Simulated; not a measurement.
# Se8In4Tl4, r2SCAN: a self-consistent calculation at fixed positions

Program: an electronic-structure code (development build), plane waves with its own PAW datasets. The cell is a slab in vacuum. It was generated, and needn't be a real material.

## Input

Lengths are in Å, energies in eV and positions fractional. Keys for the starting density, mixing and convergence are left out.

```yaml
crystal:
  lattice:
    - [6.728957, 0.0, 0.0]
    - [-2.885896, 6.000134, 0.0]
    - [0.0, 0.0, 18.823311]
  atoms:
    - { symbol: Se, position: [0.558718, 0.081364, 0.044484] }
    - { symbol: Se, position: [0.035988, 0.591107, 0.347223] }
    - { symbol: Se, position: [0.722223, 0.920118, 0.252017] }
    - { symbol: Se, position: [0.222158, 0.414112, 0.527657] }
    - { symbol: Se, position: [0.103231, 0.610056, 0.134851] }
    - { symbol: Se, position: [0.541126, 0.098987, 0.440073] }
    - { symbol: Se, position: [0.395905, 0.298431, 0.246149] }
    - { symbol: Se, position: [0.886741, 0.790543, 0.534853] }
    - { symbol: In, position: [0.058508, 0.084981, 0.101392] }
    - { symbol: In, position: [0.564121, 0.590537, 0.387123] }
    - { symbol: In, position: [0.582695, 0.601472, 0.093069] }
    - { symbol: In, position: [0.062051, 0.09705, 0.384795] }
    - { symbol: Tl, position: [0.319515, 0.850418, 0.238219] }
    - { symbol: Tl, position: [0.791568, 0.353302, 0.54053] }
    - { symbol: Tl, position: [0.840869, 0.354924, 0.240318] }
    - { symbol: Tl, position: [0.292684, 0.868209, 0.537208] }
kpoints:
  mp_grid: { grid: [3, 3, 1], shift: [0.0, 0.5, 0.0] }
magnetization:
  spin_polarized: false
scf:
  occupations: { method: fermi_dirac }
  lower_state_search: "off"
hamiltonian:
  pseudopotentials: { kind: paw }
  xc: r2scan
basis:
  ecutwfc: 500
```

## Result

- Free energy: -112107.0253 eV per cell, -7006.6891 eV per atom (its zero depends on the PAW datasets)
- Energy extrapolated to zero smearing: -112106.8899 eV per cell
- Valence electrons: 232
- k-points at the start of the run: 5
- Spin: not polarised

Electrons near each atom are the smooth valence density's integral over a sphere (radii in Å: Se 1.40, In 1.40, Tl 1.40). The spheres may overlap, only waves up to 11 Å⁻¹ are summed, and the values aren't ionic charges.

| Atom | Electrons |
|---|---|
| Se 1 | 14.71 |
| Se 2 | 14.97 |
| Se 3 | 15.01 |
| Se 4 | 14.86 |
| Se 5 | 14.96 |
| Se 6 | 15.03 |
| Se 7 | 14.91 |
| Se 8 | 14.95 |
| In 9 | 11.19 |
| In 10 | 11.23 |
| In 11 | 11.17 |
| In 12 | 11.23 |
| Tl 13 | 11.33 |
| Tl 14 | 11.27 |
| Tl 15 | 11.33 |
| Tl 16 | 11.32 |

Long-wave Fourier components of the smooth valence density, as its integral over the cell times exp(-iG·r), in electrons:

| h k l | d, Å | Re | Im |
|---|---|---|---|
| 0 0 1 | 18.823 | -50.3 | -111 |
| 0 0 2 | 9.412 | 23.8 | -23.7 |
| 0 0 3 | 6.274 | -33.2 | 5.22 |
| 1 0 0 | 6.064 | -0.48 | -1.40 |
| 0 1 0 | 6.000 | 1.62 | 1.26 |
| 1 0 1 | 5.772 | -14.1 | 6.51 |
| 1 0 -1 | 5.772 | -12.7 | -0.09 |
| 0 1 1 | 5.717 | 9.19 | -1.94 |
| 0 1 -1 | 5.717 | 9.00 | -2.63 |
| 1 -1 0 | 5.666 | -19.6 | -6.56 |
| 1 -1 1 | 5.426 | 0.59 | 14.7 |
| 1 -1 -1 | 5.426 | -2.33 | -0.65 |
| 1 0 2 | 5.098 | -9.40 | -5.72 |
| 1 0 -2 | 5.098 | 1.64 | 6.91 |

This state isn't known to be the ground state.
